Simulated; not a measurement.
# I2Li2Al4H8, a composed functional: a self-consistent calculation at fixed positions

Program: an electronic-structure code (development build), plane waves with its own PAW datasets. The cell is a known structure type with other elements put in, then strained and with its atoms displaced. It was generated, and needn't be a real material.

## Input

Lengths are in Å, energies in eV and positions fractional. Keys for the starting density, mixing and convergence are left out.

```yaml
crystal:
  lattice:
    - [5.732323, -0.062798, 0.015606]
    - [2.734965, 6.544488, -0.066222]
    - [1.163353, 3.139754, 6.329517]
  atoms:
    - { symbol: I, position: [0.255307, 0.130825, 0.221797] }
    - { symbol: I, position: [0.74875, 0.869186, 0.77644] }
    - { symbol: Li, position: [0.300911, 0.402977, 0.485155] }
    - { symbol: Li, position: [0.707576, 0.587499, 0.518585] }
    - { symbol: Al, position: [0.995659, 0.694811, 0.30464] }
    - { symbol: Al, position: [0.018969, 0.301527, 0.69095] }
    - { symbol: Al, position: [0.608863, 0.476707, 0.308773] }
    - { symbol: Al, position: [0.400257, 0.517934, 0.702524] }
    - { symbol: H, position: [0.977862, 0.713032, 0.162369] }
    - { symbol: H, position: [0.018143, 0.287291, 0.836732] }
    - { symbol: H, position: [0.080981, 0.81441, 0.287244] }
    - { symbol: H, position: [0.922653, 0.184309, 0.709081] }
    - { symbol: H, position: [0.570461, 0.625589, 0.181963] }
    - { symbol: H, position: [0.426011, 0.362878, 0.826864] }
    - { symbol: H, position: [0.73494, 0.36114, 0.262456] }
    - { symbol: H, position: [0.261363, 0.635091, 0.737084] }
kpoints:
  mp_grid: { grid: [4, 3, 3], shift: [0.5, 0.0, 0.5] }
magnetization:
  spin_polarized: false
scf:
  occupations: { method: fermi_dirac, width: 0.0373 }
  lower_state_search: "off"
hamiltonian:
  pseudopotentials: { kind: paw }
  xc: { exchange: { rpw86: 0.15, b88: 0.85 }, correlation: lda }
basis:
  ecutwfc: 420
```

## Result

- Free energy: -17917.0492 eV per cell, -1119.8156 eV per atom (its zero depends on the PAW datasets)
- Energy extrapolated to zero smearing: -17917.0485 eV per cell
- Valence electrons: 60
- k-points at the start of the run: 18
- Spin: not polarised

Electrons near each atom are the smooth valence density's integral over a sphere (radii in Å: I 1.40, Li 1.40, Al 1.40, H 0.66). The spheres may overlap, only waves up to 11 Å⁻¹ are summed, and the values aren't ionic charges.

| Atom | Electrons |
|---|---|
| I 1 | 15.04 |
| I 2 | 15.04 |
| Li 3 | 3.36 |
| Li 4 | 3.37 |
| Al 5 | 3.54 |
| Al 6 | 3.51 |
| Al 7 | 3.60 |
| Al 8 | 3.56 |
| H 9 | 0.97 |
| H 10 | 0.97 |
| H 11 | 0.95 |
| H 12 | 0.94 |
| H 13 | 0.98 |
| H 14 | 0.97 |
| H 15 | 0.97 |
| H 16 | 0.98 |

Long-wave Fourier components of the smooth valence density, as its integral over the cell times exp(-iG·r), in electrons:

| h k l | d, Å | Re | Im |
|---|---|---|---|
| 0 0 1 | 6.361 | -1.43 | 0.07 |
| 0 1 0 | 5.917 | 8.55 | -0.27 |
| 0 1 1 | 5.763 | -7.19 | 0.07 |
| 1 0 0 | 5.313 | 0.42 | -0.04 |
| 1 1 0 | 4.875 | -17.3 | 0.30 |
| 1 1 1 | 4.740 | -19.8 | 0.13 |
| 1 0 -1 | 4.108 | 22.6 | -0.51 |
| 1 0 1 | 4.048 | -21.0 | 0.12 |
| 0 1 -1 | 3.617 | 19.2 | 0.04 |
| 0 1 2 | 3.512 | -19.0 | -0.36 |
| 1 2 1 | 3.427 | -2.71 | -0.01 |
| 1 -1 0 | 3.412 | 19.4 | -0.42 |
| 1 -1 -1 | 3.399 | 21.7 | -0.31 |
| 1 1 -1 | 3.350 | 11.2 | 0.03 |

This state isn't known to be the ground state.
